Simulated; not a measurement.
# Cd2P2S6, PBE: a self-consistent calculation at fixed positions

Program: an electronic-structure code (development build), plane waves with its own PAW datasets. The cell matches entry 2101404 of the Crystallography Open Database, at 1.023 times its volume per atom.

## Input

Lengths are in Å, energies in eV and positions fractional. Keys for the starting density, mixing and convergence are left out.

```yaml
crystal:
  lattice:
    - [3.135943, 5.431611, 0.0]
    - [-3.135943, 5.431611, 0.0]
    - [-3.135943, 1.810534, 6.546654]
  atoms:
    - { symbol: Cd, position: [0.3291, 0.3418, 0.9873] }
    - { symbol: Cd, position: [0.67128, 0.65744, 0.01394] }
    - { symbol: P, position: [0.0567, 0.8866, 0.17] }
    - { symbol: P, position: [0.9424, 0.1152, 0.8271] }
    - { symbol: S, position: [0.7651, 0.1362, 0.2603] }
    - { symbol: S, position: [0.0987, 0.5048, 0.2603] }
    - { symbol: S, position: [0.3965, 0.8384, 0.2603] }
    - { symbol: S, position: [0.2303, 0.8648, 0.7413] }
    - { symbol: S, position: [0.9049, 0.489, 0.7413] }
    - { symbol: S, position: [0.6061, 0.1636, 0.7413] }
kpoints:
  mp_grid: { grid: [4, 4, 3], shift: [0.0, 0.0, 0.0] }
magnetization:
  spin_polarized: false
scf:
  occupations: { method: cold, width: 0.0231 }
  lower_state_search: "off"
hamiltonian:
  pseudopotentials: { kind: paw }
  xc: pbe
total_charge: 1
basis:
  ecutwfc: 420
```

## Result

- Free energy: -23442.3507 eV per cell, -2344.2351 eV per atom (its zero depends on the PAW datasets)
- Energy extrapolated to zero smearing: -23442.3505 eV per cell
- Valence electrons: 85
- k-points at the start of the run: 26
- Spin: not polarised

Electrons near each atom are the smooth valence density's integral over a sphere (radii in Å: Cd 1.40, P 1.39, S 1.32). The spheres may overlap, only waves up to 11 Å⁻¹ are summed, and the values aren't ionic charges.

| Atom | Electrons |
|---|---|
| Cd 1 | 18.58 |
| Cd 2 | 18.57 |
| P 3 | 5.29 |
| P 4 | 5.43 |
| S 5 | 5.29 |
| S 6 | 5.30 |
| S 7 | 5.30 |
| S 8 | 5.33 |
| S 9 | 5.33 |
| S 10 | 5.33 |

Long-wave Fourier components of the smooth valence density, as its integral over the cell times exp(-iG·r), in electrons:

| h k l | d, Å | Re | Im |
|---|---|---|---|
| 0 0 1 | 6.547 | 37.8 | -0.10 |
| 0 1 1 | 5.235 | -8.65 | 0.04 |
| 1 0 0 | 5.235 | -8.66 | 0.03 |
| 1 1 0 | 5.235 | -8.66 | -0.03 |
| 0 1 0 | 4.753 | -11.9 | -0.29 |
| 1 0 -1 | 4.753 | -11.9 | -0.30 |
| 1 1 1 | 4.753 | -11.9 | 0.30 |
| 1 1 -1 | 3.642 | -12.7 | -0.26 |
| 0 1 2 | 3.642 | -12.7 | 0.26 |
| 1 0 1 | 3.642 | -12.7 | 0.26 |
| 0 0 2 | 3.273 | 8.55 | -0.09 |
| 0 1 -1 | 3.183 | -18.9 | -0.10 |
| 1 0 -2 | 3.183 | -18.9 | -0.10 |
| 1 1 2 | 3.183 | -18.9 | 0.10 |

This state isn't known to be the ground state.
